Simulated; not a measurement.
# B2Er, PBE: a self-consistent calculation at fixed positions

Program: an electronic-structure code (development build), plane waves with its own PAW datasets. The cell is a known structure type with other elements put in, then strained and with its atoms displaced. It was generated, and needn't be a real material.

## Input

Lengths are in Å, energies in eV and positions fractional. Keys for the starting density, mixing and convergence are left out.

```yaml
crystal:
  lattice:
    - [1.608997, 2.749962, -0.084358]
    - [-1.616767, 2.754449, 0.013022]
    - [-0.122302, -0.051726, 4.033343]
  atoms:
    - { symbol: B, position: [0.320002, 0.356379, 0.483289] }
    - { symbol: B, position: [0.655885, 0.663155, 0.500695] }
    - { symbol: Er, position: [0.00462, 0.994824, 0.000183] }
kpoints:
  mp_grid: { grid: [6, 6, 5], shift: [0.0, 0.0, 0.0] }
magnetization:
  spin_polarized: false
scf:
  occupations: { method: fermi_dirac }
  lower_state_search: "off"
hamiltonian:
  pseudopotentials: { kind: paw }
  xc: pbe
basis:
  ecutwfc: 420
```

## Result

- Free energy: -12399.1029 eV per cell, -4133.0343 eV per atom (its zero depends on the PAW datasets)
- Energy extrapolated to zero smearing: -12398.8642 eV per cell
- Valence electrons: 28
- k-points at the start of the run: 92
- Spin: not polarised

Electrons near each atom are the smooth valence density's integral over a sphere (radii in Å: B 1.15, Er 1.40). The spheres may overlap, only waves up to 11 Å⁻¹ are summed, and the values aren't ionic charges.

| Atom | Electrons |
|---|---|
| B 1 | 3.02 |
| B 2 | 3.01 |
| Er 3 | 20.22 |

Long-wave Fourier components of the smooth valence density, as its integral over the cell times exp(-iG·r), in electrons:

| h k l | d, Å | Re | Im |
|---|---|---|---|
| 0 0 1 | 4.027 | 13.1 | -0.23 |
| 0 1 0 | 2.785 | 12.4 | 0.54 |
| 1 0 0 | 2.775 | 12.5 | -0.50 |
| 1 1 0 | 2.752 | 12.7 | 0.03 |
| 1 0 -1 | 2.358 | 13.0 | -0.31 |
| 0 1 1 | 2.334 | 12.9 | 0.36 |
| 1 1 -1 | 2.300 | 12.4 | 0.03 |
| 0 1 -1 | 2.250 | 12.5 | 0.27 |
| 1 1 1 | 2.245 | 12.2 | 0.08 |
| 1 0 1 | 2.219 | 12.0 | -0.25 |
| 0 0 2 | 2.013 | 11.2 | 0.08 |
| 1 0 -2 | 1.683 | 7.89 | -0.21 |
| 0 1 2 | 1.663 | 7.78 | 0.23 |
| 1 1 -2 | 1.645 | 7.75 | 0.05 |

This state isn't known to be the ground state.
